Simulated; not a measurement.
# Dy6Bi2F, r2SCAN: a self-consistent calculation at fixed positions

Program: an electronic-structure code (development build), plane waves with its own PAW datasets. The cell is a crystal's, with a point defect. It was generated, and needn't be a real material.

## Input

Lengths are in Å, energies in eV and positions fractional. Keys for the starting density, mixing and convergence are left out.

```yaml
crystal:
  lattice:
    - [3.982573, 6.887248, 0.050367]
    - [-4.048896, 6.92554, -0.020129]
    - [0.035958, 0.008905, 4.188239]
  atoms:
    - { symbol: Dy, position: [0.332379, 0.333141, 0.068944] }
    - { symbol: Bi, position: [0.669883, 0.673206, 0.033727] }
    - { symbol: F, position: [0.008608, 5.1e-05, 0.572033] }
    - { symbol: Dy, position: [0.647233, 0.381341, 0.50638] }
    - { symbol: Dy, position: [0.403864, 0.012364, 0.483459] }
    - { symbol: Dy, position: [0.987189, 0.597407, 0.55056] }
    - { symbol: Bi, position: [0.23477, 0.767656, 0.960282] }
    - { symbol: Dy, position: [0.761814, 0.003108, 0.07655] }
    - { symbol: Dy, position: [0.026872, 0.23007, 0.949476] }
kpoints:
  mp_grid: { grid: [3, 3, 4], shift: [0.5, 0.5, 0.5] }
magnetization:
  spin_polarized: false
scf:
  occupations: { method: fermi_dirac }
hamiltonian:
  pseudopotentials: { kind: paw }
  xc: r2scan
total_charge: -1
basis:
  ecutwfc: 500
```

## Result

- Free energy: -89301.0563 eV per cell, -9922.3396 eV per atom (its zero depends on the PAW datasets)
- Energy extrapolated to zero smearing: -89300.1928 eV per cell
- Valence electrons: 158
- k-points at the start of the run: 18
- Spin: not polarised

Electrons near each atom are the smooth valence density's integral over a sphere (radii in Å: Dy 1.40, Bi 1.40, F 0.96). The spheres may overlap, only waves up to 11 Å⁻¹ are summed, and the values aren't ionic charges.

| Atom | Electrons |
|---|---|
| Dy 1 | 18.12 |
| Bi 2 | 13.17 |
| F 3 | 6.71 |
| Dy 4 | 17.93 |
| Dy 5 | 17.98 |
| Dy 6 | 17.97 |
| Bi 7 | 13.00 |
| Dy 8 | 17.99 |
| Dy 9 | 18.04 |

Long-wave Fourier components of the smooth valence density, as its integral over the cell times exp(-iG·r), in electrons:

| h k l | d, Å | Re | Im |
|---|---|---|---|
| 0 1 0 | 6.971 | 3.22 | -12.5 |
| 1 0 0 | 6.913 | 3.97 | 2.91 |
| 1 1 0 | 6.906 | -9.17 | 0.84 |
| 0 0 1 | 4.188 | 12.1 | -1.87 |
| 1 -1 0 | 4.015 | 1.61 | -6.88 |
| 1 2 0 | 4.011 | -0.64 | -5.35 |
| 2 1 0 | 3.978 | 0.23 | 9.64 |
| 0 1 -1 | 3.610 | 10.4 | 0.33 |
| 1 0 1 | 3.610 | 10.4 | 9.89 |
| 1 1 1 | 3.588 | 14.4 | 11.6 |
| 1 1 -1 | 3.574 | -8.89 | -0.82 |
| 0 1 1 | 3.570 | 2.96 | -9.29 |
| 1 0 -1 | 3.555 | 1.02 | -21.7 |
| 0 2 0 | 3.486 | 4.42 | 1.17 |

This state isn't known to be the ground state.
